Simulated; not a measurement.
# Sn2Y2Au2, PBE: a self-consistent calculation at fixed positions

Program: an electronic-structure code (development build), plane waves with its own PAW datasets. The cell is strained, with displaced atoms. It was generated, and needn't be a real material.

## Input

Lengths are in Å, energies in eV and positions fractional. Keys for the starting density, mixing and convergence are left out.

```yaml
crystal:
  lattice:
    - [2.301977, 4.013083, 0.049475]
    - [-2.366599, 4.050393, 0.121701]
    - [-0.114874, 0.157184, 7.424921]
  atoms:
    - { symbol: Sn, position: [0.660097, 0.645443, 0.4973] }
    - { symbol: Sn, position: [0.332726, 0.363862, 0.968074] }
    - { symbol: "Y", position: [0.940473, 0.105249, 0.272161] }
    - { symbol: "Y", position: [0.004129, 0.044722, 0.728681] }
    - { symbol: Au, position: [0.569978, 0.738552, 0.018936] }
    - { symbol: Au, position: [0.33929, 0.40743, 0.572068] }
kpoints:
  mp_grid: { grid: [5, 5, 3], shift: [0.5, 0.5, 0.5] }
magnetization:
  spin_polarized: false
scf:
  occupations: { method: fermi_dirac }
  lower_state_search: "off"
hamiltonian:
  pseudopotentials: { kind: paw }
  xc: pbe
basis:
  ecutwfc: 420
```

## Result

- Free energy: -46046.8852 eV per cell, -7674.4809 eV per atom (its zero depends on the PAW datasets)
- Energy extrapolated to zero smearing: -46046.8502 eV per cell
- Valence electrons: 88
- k-points at the start of the run: 38
- Spin: not polarised

Electrons near each atom are the smooth valence density's integral over a sphere (radii in Å: Sn 1.40, Y 1.40, Au 1.40). The spheres may overlap, only waves up to 11 Å⁻¹ are summed, and the values aren't ionic charges.

| Atom | Electrons |
|---|---|
| Sn 1 | 12.69 |
| Sn 2 | 12.47 |
| Y 3 | 8.83 |
| Y 4 | 8.97 |
| Au 5 | 17.98 |
| Au 6 | 18.17 |

Long-wave Fourier components of the smooth valence density, as the integral over the cell of the density times exp(-iG·r), in electrons:

| h k l | d, Å | Re | Im |
|---|---|---|---|
| 0 0 1 | 7.417 | -1.17 | 7.88 |
| 0 1 0 | 4.065 | -13.8 | 0.67 |
| 1 1 0 | 4.029 | 0.99 | -3.14 |
| 1 0 0 | 4.012 | -17.7 | -3.90 |
| 0 0 2 | 3.709 | 27.8 | -9.88 |
| 0 1 1 | 3.639 | 11.7 | 1.61 |
| 1 1 1 | 3.604 | -15.3 | -6.61 |
| 1 0 -1 | 3.537 | -16.6 | 1.69 |
| 1 0 1 | 3.521 | 3.01 | -2.36 |
| 0 1 -1 | 3.495 | 2.98 | 11.0 |
| 1 1 -1 | 3.479 | 3.12 | -6.32 |
| 0 1 2 | 2.807 | -23.5 | 16.8 |
| 1 1 2 | 2.788 | -14.0 | -1.03 |
| 1 0 -2 | 2.731 | -24.7 | -7.43 |

This state isn't known to be the ground state.
